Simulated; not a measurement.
# GeBi2O4Br, PBE: a self-consistent calculation at fixed positions

Program: an electronic-structure code (development build), plane waves with its own PAW datasets. The cell is a slab in vacuum. It was generated, and needn't be a real material.

## Input

Lengths are in Å, energies in eV and positions fractional. Keys for the starting density, mixing and convergence are left out.

```yaml
crystal:
  lattice:
    - [3.884902, 0.0, 0.0]
    - [0.2204, -9.492401, 0.0]
    - [0.0, 0.0, 16.224077]
  atoms:
    - { symbol: Ge, position: [0.983131, 0.992243, 0.178727] }
    - { symbol: Bi, position: [0.494682, 0.719811, 0.057452] }
    - { symbol: Bi, position: [0.503321, 0.270266, 0.058206] }
    - { symbol: O, position: [0.482158, 0.830616, 0.176778] }
    - { symbol: O, position: [0.004146, 0.832461, 0.058781] }
    - { symbol: O, position: [0.481736, 0.15213, 0.1753] }
    - { symbol: O, position: [0.999593, 0.157744, 0.056733] }
    - { symbol: Br, position: [0.986857, 0.489199, 0.17518] }
kpoints:
  mp_grid: { grid: [5, 2, 1], shift: [0.5, 0.5, 0.0] }
magnetization:
  spin_polarized: false
scf:
  occupations: { method: fermi_dirac }
  lower_state_search: "off"
hamiltonian:
  pseudopotentials: { kind: paw }
  xc: pbe
basis:
  ecutwfc: 420
```

## Result

- Free energy: -34135.4297 eV per cell, -4266.9287 eV per atom (its zero depends on the PAW datasets)
- Energy extrapolated to zero smearing: -34135.3553 eV per cell
- Valence electrons: 75
- k-points at the start of the run: 5
- Spin: not polarised

Electrons near each atom are the smooth valence density's integral over a sphere (radii in Å: Ge 1.40, Bi 1.40, O 0.95, Br 1.40). The spheres may overlap, only waves up to 11 Å⁻¹ are summed, and the values aren't ionic charges.

| Atom | Electrons |
|---|---|
| Ge 1 | 12.16 |
| Bi 2 | 12.69 |
| Bi 3 | 12.68 |
| O 4 | 5.43 |
| O 5 | 5.56 |
| O 6 | 5.43 |
| O 7 | 5.55 |
| Br 8 | 5.94 |

Long-wave Fourier components of the smooth valence density, as its integral over the cell times exp(-iG·r), in electrons:

| h k l | d, Å | Re | Im |
|---|---|---|---|
| 0 0 1 | 16.224 | 52.6 | -43.8 |
| 0 1 0 | 9.492 | 14.8 | 0.59 |
| 0 1 1 | 8.193 | 7.95 | -12.0 |
| 0 1 -1 | 8.193 | 6.89 | 12.4 |
| 0 0 2 | 8.112 | 9.80 | -50.1 |
| 0 1 2 | 6.167 | -5.88 | -11.5 |
| 0 1 -2 | 6.167 | -6.70 | 10.8 |
| 0 0 3 | 5.408 | -11.8 | -25.2 |
| 0 2 0 | 4.746 | -14.2 | -0.34 |
| 0 1 3 | 4.699 | -11.1 | 0.46 |
| 0 1 -3 | 4.699 | -10.7 | -1.45 |
| 0 2 1 | 4.555 | -18.0 | -2.15 |
| 0 2 -1 | 4.555 | -19.3 | 0.17 |
| 0 2 2 | 4.096 | -24.4 | 5.44 |

This state isn't known to be the ground state.
